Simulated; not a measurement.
# P2Co2Nb8, PBE +U: a self-consistent calculation at fixed positions

Program: an electronic-structure code (development build), plane waves with its own PAW datasets. The cell is strained, with displaced atoms. It was generated, and needn't be a real material.

## Input

Lengths are in Å, energies in eV and positions fractional. Keys for the starting density, mixing and convergence are left out.

```yaml
crystal:
  lattice:
    - [6.086207, 0.027783, -0.011072]
    - [0.027783, 6.07406, 0.002718]
    - [-0.009042, 0.00222, 4.963287]
  atoms:
    - { symbol: P, position: [0.494974, 0.465157, 0.239286] }
    - { symbol: P, position: [0.499125, 0.498249, 0.753611] }
    - { symbol: Co, position: [0.998208, 0.00936, 0.266463], spin: 3.0 }
    - { symbol: Co, position: [0.998114, 0.986547, 0.736991], spin: -3.0 }
    - { symbol: Nb, position: [0.17851, 0.640995, 0.997554], spin: 1.0 }
    - { symbol: Nb, position: [0.342795, 0.177257, 0.005525], spin: 1.0 }
    - { symbol: Nb, position: [0.798202, 0.333163, 0.995945], spin: -1.0 }
    - { symbol: Nb, position: [0.648788, 0.830371, 0.994675], spin: -1.0 }
    - { symbol: Nb, position: [0.172937, 0.348507, 0.479994], spin: -1.0 }
    - { symbol: Nb, position: [0.351972, 0.848212, 0.489061], spin: -1.0 }
    - { symbol: Nb, position: [0.847088, 0.683622, 0.495823], spin: 1.0 }
    - { symbol: Nb, position: [0.676214, 0.16503, 0.480408], spin: -1.0 }
kpoints:
  mp_grid: { grid: [3, 3, 4], shift: [0.0, 0.5, 0.5] }
magnetization:
  spin_polarized: true
scf:
  occupations: { method: fermi_dirac, width: 0.0426 }
hamiltonian:
  pseudopotentials: { kind: paw }
  xc: pbe
  hubbard:
    sites: [{ species: Co, l: d, u_eff: 6.98 }]
    projectors: all-electron-ortho-atomic
basis:
  ecutwfc: 420
```

## Result

- Free energy: -48176.7180 eV per cell, -4014.7265 eV per atom (its zero depends on the PAW datasets)
- Energy extrapolated to zero smearing: -48176.6881 eV per cell
- Valence electrons: 148
- k-points at the start of the run: 18
- Spin: collinear
- Total spin moment of the cell: about -0.2 μB

Electrons near each atom are the smooth valence density's integral over a sphere (radii in Å: P 1.39, Co 1.39, Nb 1.40). The spheres may overlap, only waves up to 11 Å⁻¹ are summed, and the values aren't ionic charges. The spin moments are the program's own, from other spheres that don't overlap.

| Atom | Electrons | Spin moment, μB |
|---|---|---|
| P 1 | 5.69 | 0.00 |
| P 2 | 5.47 | 0.00 |
| Co 3 | 17.26 | 1.74 |
| Co 4 | 17.16 | -1.78 |
| Nb 5 | 11.52 | 0.00 |
| Nb 6 | 11.71 | -0.01 |
| Nb 7 | 11.72 | 0.00 |
| Nb 8 | 11.51 | -0.01 |
| Nb 9 | 11.59 | -0.01 |
| Nb 10 | 11.46 | -0.01 |
| Nb 11 | 11.52 | 0.00 |
| Nb 12 | 11.70 | -0.01 |

Long-wave Fourier components of the smooth valence density, as its integral over the cell times exp(-iG·r), in electrons:

| h k l | d, Å | Re | Im |
|---|---|---|---|
| 1 0 0 | 6.086 | 19.0 | 0.78 |
| 0 1 0 | 6.074 | 22.5 | -1.18 |
| 0 0 1 | 4.963 | -2.27 | -3.06 |
| 1 1 0 | 4.319 | 16.4 | 5.15 |
| 1 -1 0 | 4.280 | 15.9 | 1.16 |
| 1 0 -1 | 3.853 | -5.45 | -0.41 |
| 0 1 1 | 3.845 | -9.71 | -2.03 |
| 0 1 -1 | 3.842 | -1.42 | -1.19 |
| 1 0 1 | 3.840 | -7.35 | 0.26 |
| 1 1 -1 | 3.261 | 0.35 | -1.08 |
| 1 1 1 | 3.255 | -1.28 | 0.33 |
| 1 -1 -1 | 3.246 | -4.05 | -1.18 |
| 1 -1 1 | 3.236 | -0.48 | 0.10 |
| 2 0 0 | 3.043 | 1.76 | 0.92 |

This state isn't known to be the ground state.
